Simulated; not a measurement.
# Al2Te4Ga, HSE06: a self-consistent calculation at fixed positions

Program: an electronic-structure code (development build), plane waves with its own PAW datasets. The cell is a known structure type with other elements put in, at an estimated volume. It was generated, and needn't be a real material.

## Input

Lengths are in Å, energies in eV and positions fractional. Keys for the starting density, mixing and convergence are left out.

```yaml
crystal:
  lattice:
    - [0.0, 6.009338, 0.0]
    - [6.009338, 0.0, 0.0]
    - [3.004669, 3.004669, -6.060383]
  atoms:
    - { symbol: Al, position: [0.75, 0.25, 0.5] }
    - { symbol: Te, position: [0.375, 0.375, 0.75] }
    - { symbol: Te, position: [0.625, 0.125, 0.25] }
    - { symbol: Te, position: [0.875, 0.875, 0.75] }
    - { symbol: Te, position: [0.125, 0.625, 0.25] }
    - { symbol: Ga, position: [0.0, 0.0, 0.0] }
    - { symbol: Al, position: [0.5, 0.5, 0.0] }
kpoints:
  mp_grid: { grid: [2, 2, 2], shift: [0, 0, 0] }
magnetization:
  spin_polarized: false
scf:
  occupations: { method: fermi_dirac }
hamiltonian:
  pseudopotentials: { kind: paw }
  xc: hse06
basis:
  ecutwfc: 420
```

## Result

The hybrid ran on the mesh above. Its free energy and density were then corrected to a 4×4×3 mesh, by adding the change that a PBE run showed between the two meshes.

- Free energy: -32799.0755 eV per cell, -4685.5822 eV per atom (its zero depends on the PAW datasets)
- Valence electrons: 83
- k-points at the start of the run: 4
- Spin: not polarised

Electrons near each atom are the smooth valence density's integral over a sphere (radii in Å: Al 1.40, Te 1.40, Ga 1.40). The spheres may overlap, only waves up to 11 Å⁻¹ are summed, and the values aren't ionic charges.

| Atom | Electrons |
|---|---|
| Al 1 | 2.10 |
| Te 2 | 14.25 |
| Te 3 | 14.25 |
| Te 4 | 14.25 |
| Te 5 | 14.25 |
| Ga 6 | 12.11 |
| Al 7 | 2.12 |

Long-wave Fourier components of the smooth valence density, as its integral over the cell times exp(-iG·r), in electrons:

| h k l | d, Å | Re | Im |
|---|---|---|---|
| 0 0 1 | 6.060 | 11.6 | 0.00 |
| 0 1 0 | 5.384 | 9.57 | -1.64 |
| 0 1 1 | 5.384 | 9.57 | 1.64 |
| 1 0 0 | 5.384 | 9.57 | 1.64 |
| 1 0 1 | 5.384 | 9.57 | -1.64 |
| 1 1 1 | 4.249 | 10.4 | 0.00 |
| 1 -1 0 | 4.249 | 10.4 | 0.00 |
| 1 1 0 | 3.479 | 11.3 | 42.4 |
| 1 1 2 | 3.479 | 11.3 | -42.4 |
| 1 -1 1 | 3.479 | 11.3 | 42.4 |
| 1 -1 -1 | 3.479 | 11.3 | -42.4 |
| 0 1 2 | 3.353 | 8.93 | -0.54 |
| 0 1 -1 | 3.353 | 8.93 | 0.54 |
| 1 0 2 | 3.353 | 8.93 | 0.54 |

This state isn't known to be the ground state.
